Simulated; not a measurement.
# Ni2As2, PBE: a self-consistent calculation at fixed positions

Program: an electronic-structure code (development build), plane waves with its own PAW datasets. The cell is a known structure type with other elements put in, at an estimated volume. It was generated, and needn't be a real material.

## Input

Lengths are in Å, energies in eV and positions fractional. Keys for the starting density, mixing and convergence are left out.

```yaml
crystal:
  lattice:
    - [5.02112555, 2.51056278, 2.51056278]
    - [2.51056278, 5.02112555, 2.51056278]
    - [2.51056278, 2.51056278, 5.02112555]
  atoms:
    - { symbol: Ni, position: [0.0, 0.0, 0.0], spin: 3.0 }
    - { symbol: Ni, position: [0.5, 0.5, 0.5], spin: 3.0 }
    - { symbol: As, position: [0.25, 0.25, 0.25] }
    - { symbol: As, position: [0.75, 0.75, 0.75] }
kpoints:
  mp_grid: { grid: [6, 6, 6], shift: [0.5, 0.5, 0.5] }
magnetization:
  spin_polarized: true
scf:
  occupations: { method: fermi_dirac }
hamiltonian:
  pseudopotentials: { kind: paw }
  xc: pbe
basis:
  ecutwfc: 420
```

## Result

- Free energy: -21391.7853 eV per cell, -5347.9463 eV per atom (its zero depends on the PAW datasets)
- Energy extrapolated to zero smearing: -21391.7389 eV per cell
- Valence electrons: 66
- k-points at the start of the run: 28
- Spin: collinear, with every site's spin moment under 0.01 μB

Electrons near each atom are the smooth valence density's integral over a sphere (radii in Å: Ni 1.38, As 1.40). The spheres may overlap, only waves up to 11 Å⁻¹ are summed, and the values aren't ionic charges.

| Atom | Electrons |
|---|---|
| Ni 1 | 17.67 |
| Ni 2 | 17.67 |
| As 3 | 14.08 |
| As 4 | 14.08 |

Long-wave Fourier components of the smooth valence density, as the integral over the cell of the density times exp(-iG·r), in electrons:

| h k l | d, Å | Re | Im |
|---|---|---|---|
| 2 2 2 | 2.899 | 7.18 | 0.00 |
| 0 1 1 | 2.899 | 7.19 | 0.00 |
| 1 1 0 | 2.899 | 7.19 | 0.00 |
| 1 0 1 | 2.899 | 7.19 | 0.00 |
| 1 2 1 | 2.511 | 42.2 | 0.00 |
| 1 1 2 | 2.511 | 42.2 | 0.00 |
| 2 1 1 | 2.511 | 42.2 | 0.00 |
| 2 3 3 | 1.775 | 31.4 | 0.00 |
| 3 3 2 | 1.775 | 31.4 | 0.00 |
| 3 2 3 | 1.775 | 31.4 | 0.00 |
| 0 1 -1 | 1.775 | 31.4 | 0.00 |
| 1 0 -1 | 1.775 | 31.4 | 0.00 |
| 1 -1 0 | 1.775 | 31.4 | 0.00 |
| 3 4 3 | 1.514 | 5.54 | 0.00 |

This state isn't known to be the ground state.
